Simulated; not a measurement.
# Tl4Cs8F24Bi4, r2SCAN: a self-consistent calculation at fixed positions

Program: an electronic-structure code (development build), plane waves with its own PAW datasets. The cell is a slab in vacuum. It was generated, and needn't be a real material.

## Input

Lengths are in Å, energies in eV and positions fractional. Keys for the starting density, mixing and convergence are left out.

```yaml
crystal:
  lattice:
    - [6.638371, 0.0, 0.0]
    - [3.282655, 5.985106, 0.0]
    - [0.0, 0.0, 33.019751]
  atoms:
    - { symbol: Tl, position: [0.71687, 0.70338, 0.103193] }
    - { symbol: Tl, position: [0.052706, 0.038298, 0.271462] }
    - { symbol: Tl, position: [0.401571, 0.387495, 0.435401] }
    - { symbol: Tl, position: [0.750528, 0.729066, 0.600317] }
    - { symbol: Cs, position: [0.380252, 0.368806, 0.062328] }
    - { symbol: Cs, position: [0.721685, 0.705705, 0.229618] }
    - { symbol: Cs, position: [0.098504, 0.020395, 0.394597] }
    - { symbol: Cs, position: [0.415001, 0.390145, 0.556439] }
    - { symbol: Cs, position: [0.043149, 0.041547, 0.145088] }
    - { symbol: Cs, position: [0.382163, 0.384405, 0.309729] }
    - { symbol: Cs, position: [0.744364, 0.703001, 0.474537] }
    - { symbol: Cs, position: [0.104538, 0.044611, 0.639424] }
    - { symbol: F, position: [0.356905, 0.880876, 0.058314] }
    - { symbol: F, position: [0.699303, 0.221838, 0.225697] }
    - { symbol: F, position: [0.037083, 0.562627, 0.387571] }
    - { symbol: F, position: [0.378805, 0.904115, 0.555707] }
    - { symbol: F, position: [0.544816, 0.523259, 0.145651] }
    - { symbol: F, position: [0.885086, 0.86031, 0.316656] }
    - { symbol: F, position: [0.225648, 0.195767, 0.475167] }
    - { symbol: F, position: [0.576621, 0.528646, 0.643755] }
    - { symbol: F, position: [0.087195, 0.531731, 0.146174] }
    - { symbol: F, position: [0.435497, 0.854901, 0.307183] }
    - { symbol: F, position: [0.792951, 0.182372, 0.477399] }
    - { symbol: F, position: [0.115187, 0.547671, 0.645148] }
    - { symbol: F, position: [0.88435, 0.886648, 0.057216] }
    - { symbol: F, position: [0.218188, 0.220047, 0.226582] }
    - { symbol: F, position: [0.571152, 0.540259, 0.386662] }
    - { symbol: F, position: [0.932598, 0.883672, 0.558292] }
    - { symbol: F, position: [0.893238, 0.355271, 0.056435] }
    - { symbol: F, position: [0.230514, 0.682263, 0.220638] }
    - { symbol: F, position: [0.594798, 0.000835, 0.389474] }
    - { symbol: F, position: [0.93888, 0.344029, 0.556149] }
    - { symbol: F, position: [0.54823, 0.06193, 0.147475] }
    - { symbol: F, position: [0.880199, 0.40092, 0.31433] }
    - { symbol: F, position: [0.239182, 0.74729, 0.478773] }
    - { symbol: F, position: [0.574284, 0.084264, 0.643854] }
    - { symbol: Bi, position: [0.045083, 0.025512, 0.01785] }
    - { symbol: Bi, position: [0.40231, 0.37234, 0.189487] }
    - { symbol: Bi, position: [0.744057, 0.718425, 0.348859] }
    - { symbol: Bi, position: [0.091657, 0.038724, 0.518673] }
kpoints:
  mp_grid: { grid: [3, 3, 1], shift: [0.0, 0.5, 0.0] }
magnetization:
  spin_polarized: false
scf:
  occupations: { method: fermi_dirac }
  lower_state_search: "off"
hamiltonian:
  pseudopotentials: { kind: paw }
  xc: r2scan
basis:
  ecutwfc: 500
```

## Result

- Free energy: -160424.9164 eV per cell, -4010.6229 eV per atom (its zero depends on the PAW datasets)
- Energy extrapolated to zero smearing: -160424.7423 eV per cell
- Valence electrons: 352
- k-points at the start of the run: 5
- Spin: not polarised

Electrons near each atom are the smooth valence density's integral over a sphere (radii in Å: Tl 1.40, Cs 1.40, F 0.96, Bi 1.40). The spheres may overlap, only waves up to 11 Å⁻¹ are summed, and the values aren't ionic charges.

| Atom | Electrons |
|---|---|
| Tl 1 | 11.19 |
| Tl 2 | 11.21 |
| Tl 3 | 11.19 |
| Tl 4 | 11.00 |
| Cs 5 | 6.67 |
| Cs 6 | 6.67 |
| Cs 7 | 6.67 |
| Cs 8 | 6.66 |
| Cs 9 | 6.67 |
| Cs 10 | 6.67 |
| Cs 11 | 6.67 |
| Cs 12 | 6.67 |
| F 13 | 6.68 |
| F 14 | 6.75 |
| F 15 | 6.74 |
| F 16 | 6.75 |
| F 17 | 6.72 |
| F 18 | 6.81 |
| F 19 | 6.72 |
| F 20 | 6.56 |
| F 21 | 6.70 |
| F 22 | 6.72 |
| F 23 | 6.72 |
| F 24 | 6.57 |
| F 25 | 6.69 |
| F 26 | 6.71 |
| F 27 | 6.71 |
| F 28 | 6.71 |
| F 29 | 6.67 |
| F 30 | 6.73 |
| F 31 | 6.73 |
| F 32 | 6.71 |
| F 33 | 6.70 |
| F 34 | 6.72 |
| F 35 | 6.73 |
| F 36 | 6.58 |
| Bi 37 | 12.63 |
| Bi 38 | 12.72 |
| Bi 39 | 12.94 |
| Bi 40 | 12.80 |

Long-wave Fourier components of the smooth valence density, as its integral over the cell times exp(-iG·r), in electrons:

| h k l | d, Å | Re | Im |
|---|---|---|---|
| 0 0 1 | 33.020 | -76.9 | -125 |
| 0 0 2 | 16.510 | 31.0 | -61.7 |
| 0 0 3 | 11.007 | 1.02 | 2.33 |
| 0 0 4 | 8.255 | -18.5 | -29.0 |
| 0 0 5 | 6.604 | 9.78 | -19.4 |
| 0 1 0 | 5.985 | 11.3 | 8.38 |
| 0 1 1 | 5.889 | -0.32 | 0.92 |
| 0 1 -1 | 5.889 | -0.01 | -12.8 |
| 1 0 0 | 5.820 | 12.1 | 1.83 |
| 1 1 0 | 5.790 | 5.40 | -6.52 |
| 1 0 1 | 5.732 | 0.92 | 5.28 |
| 1 0 -1 | 5.732 | -1.34 | -5.80 |
| 1 1 1 | 5.703 | 13.0 | 4.66 |
| 1 1 -1 | 5.703 | 1.38 | 2.18 |

This state isn't known to be the ground state.
